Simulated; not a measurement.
# WFH, r2SCAN: a self-consistent calculation at fixed positions

Program: an electronic-structure code (development build), plane waves with its own PAW datasets. The system is an isolated atom, molecule or cluster in a periodic box.

## Input

Lengths are in Å, energies in eV and positions fractional. Keys for the starting density, mixing and convergence are left out.

```yaml
crystal:
  lattice:
    - [13.502449, 0.0, 0.0]
    - [0.0, 13.502449, 0.0]
    - [0.0, 0.0, 13.502449]
  atoms:
    - { symbol: W, position: [0.5, 0.5, 0.5], spin: 1 }
    - { symbol: F, position: [0.5, 0.5, 0.646776935] }
    - { symbol: H, position: [0.5, 0.5, 0.364146118] }
kpoints:
  mp_grid: { grid: [1, 1, 1], shift: [0.0, 0.0, 0.0] }
magnetization:
  spin_polarized: true
scf:
  occupations: { method: fermi_dirac }
hamiltonian:
  pseudopotentials: { kind: paw }
  xc: r2scan
basis:
  ecutwfc: 500
```

## Result

- Free energy: -11216.6975 eV per cell, -3738.8992 eV per atom (its zero depends on the PAW datasets)
- Energy extrapolated to zero smearing: -11216.6817 eV per cell
- Valence electrons: 22
- k-points at the start of the run: 1 (the crystal's symmetry wasn't imposed)
- Spin: collinear
- Total spin moment of the cell: about 4.0 μB

Electrons near each atom are the smooth valence density's integral over a sphere (radii in Å: W 1.40, F 0.96, H 0.66). The spheres may overlap, only waves up to 11 Å⁻¹ are summed, and the values aren't ionic charges. The spin moments are the program's own, from other spheres that don't overlap.

| Atom | Electrons | Spin moment, μB |
|---|---|---|
| W 1 | 12.03 | 1.23 |
| F 2 | 6.70 | 0.00 |
| H 3 | 0.67 | -0.01 |

Long-wave Fourier components of the smooth valence density, as its integral over the cell times exp(-iG·r), in electrons:

| h k l | d, Å | Re | Im |
|---|---|---|---|
| 0 0 1 | 13.502 | -18.1 | 4.78 |
| 0 1 0 | 13.502 | -21.4 | 0.00 |
| 1 0 0 | 13.502 | -21.4 | 0.00 |
| 0 1 1 | 9.548 | 17.6 | -4.72 |
| 0 1 -1 | 9.548 | 17.6 | 4.72 |
| 1 0 1 | 9.548 | 17.6 | -4.73 |
| 1 0 -1 | 9.548 | 17.6 | 4.73 |
| 1 1 0 | 9.548 | 20.8 | 0.00 |
| 1 -1 0 | 9.548 | 20.8 | 0.00 |
| 1 1 1 | 7.796 | -17.1 | 4.67 |
| 1 1 -1 | 7.796 | -17.1 | -4.67 |
| 1 -1 1 | 7.796 | -17.1 | 4.67 |
| 1 -1 -1 | 7.796 | -17.1 | -4.67 |
| 0 0 2 | 6.751 | 9.62 | -5.42 |

This state isn't known to be the ground state.
